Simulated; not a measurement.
# K2Sb2Al2O7, r2SCAN: a self-consistent calculation at fixed positions

Program: an electronic-structure code (development build), plane waves with its own PAW datasets. The cell matches entry 2010514 of the Crystallography Open Database, at 0.985 times its volume per atom.

## Input

Lengths are in Å, energies in eV and positions fractional. Keys for the starting density, mixing and convergence are left out.

```yaml
crystal:
  lattice:
    - [5.603835, 0.0, 0.0]
    - [-2.801917, 4.853065, 0.0]
    - [0.0, 0.0, 8.004057]
  atoms:
    - { symbol: K, position: [0.33333, 0.66667, 0.58969] }
    - { symbol: K, position: [0.66667, 0.33333, 0.41031] }
    - { symbol: Sb, position: [0.33333, 0.66667, 0.15516] }
    - { symbol: Sb, position: [0.66667, 0.33333, 0.84484] }
    - { symbol: Al, position: [0.0, 0.0, 0.21158] }
    - { symbol: Al, position: [0.0, 0.0, 0.78842] }
    - { symbol: O, position: [0.16874, 0.83126, 0.2895] }
    - { symbol: O, position: [0.16874, 0.33748, 0.2895] }
    - { symbol: O, position: [0.66252, 0.83126, 0.2895] }
    - { symbol: O, position: [0.83126, 0.16874, 0.7105] }
    - { symbol: O, position: [0.33748, 0.16874, 0.7105] }
    - { symbol: O, position: [0.83126, 0.66252, 0.7105] }
    - { symbol: O, position: [0.0, 0.0, 0.0] }
kpoints:
  mp_grid: { grid: [4, 4, 3], shift: [0.0, 0.0, 0.5] }
magnetization:
  spin_polarized: false
scf:
  occupations: { method: gaussian, width: 0.0141 }
  lower_state_search: "off"
hamiltonian:
  pseudopotentials: { kind: paw }
  xc: r2scan
basis:
  ecutwfc: 500
```

## Result

- Free energy: -21156.2392 eV per cell, -1627.4030 eV per atom (its zero depends on the PAW datasets)
- Energy extrapolated to zero smearing: -21156.2392 eV per cell
- Valence electrons: 96
- k-points at the start of the run: 9
- Spin: not polarised

Electrons near each atom are the smooth valence density's integral over a sphere (radii in Å: K 1.40, Sb 1.40, Al 1.40, O 0.95). The spheres may overlap, only waves up to 11 Å⁻¹ are summed, and the values aren't ionic charges.

| Atom | Electrons |
|---|---|
| K 1 | 7.84 |
| K 2 | 7.84 |
| Sb 3 | 13.64 |
| Sb 4 | 13.64 |
| Al 5 | 4.73 |
| Al 6 | 4.73 |
| O 7 | 5.84 |
| O 8 | 5.84 |
| O 9 | 5.84 |
| O 10 | 5.84 |
| O 11 | 5.84 |
| O 12 | 5.84 |
| O 13 | 5.90 |

Long-wave Fourier components of the smooth valence density, as its integral over the cell times exp(-iG·r), in electrons:

| h k l | d, Å | Re | Im |
|---|---|---|---|
| 0 0 1 | 8.004 | -0.07 | 0.00 |
| 0 1 0 | 4.853 | -5.05 | 0.00 |
| 1 -1 0 | 4.853 | -5.05 | 0.00 |
| 1 0 0 | 4.853 | -5.05 | 0.00 |
| 0 1 1 | 4.150 | 22.8 | 0.00 |
| 0 1 -1 | 4.150 | -14.8 | 0.00 |
| 1 0 1 | 4.150 | -14.8 | 0.00 |
| 1 0 -1 | 4.150 | 22.8 | 0.00 |
| 1 -1 1 | 4.150 | 22.8 | 0.00 |
| 1 -1 -1 | 4.150 | -14.8 | 0.00 |
| 0 0 2 | 4.002 | -26.3 | 0.00 |
| 0 1 2 | 3.088 | 19.7 | 0.00 |
| 0 1 -2 | 3.088 | -17.7 | 0.00 |
| 1 0 2 | 3.088 | -17.7 | 0.00 |

This state isn't known to be the ground state.
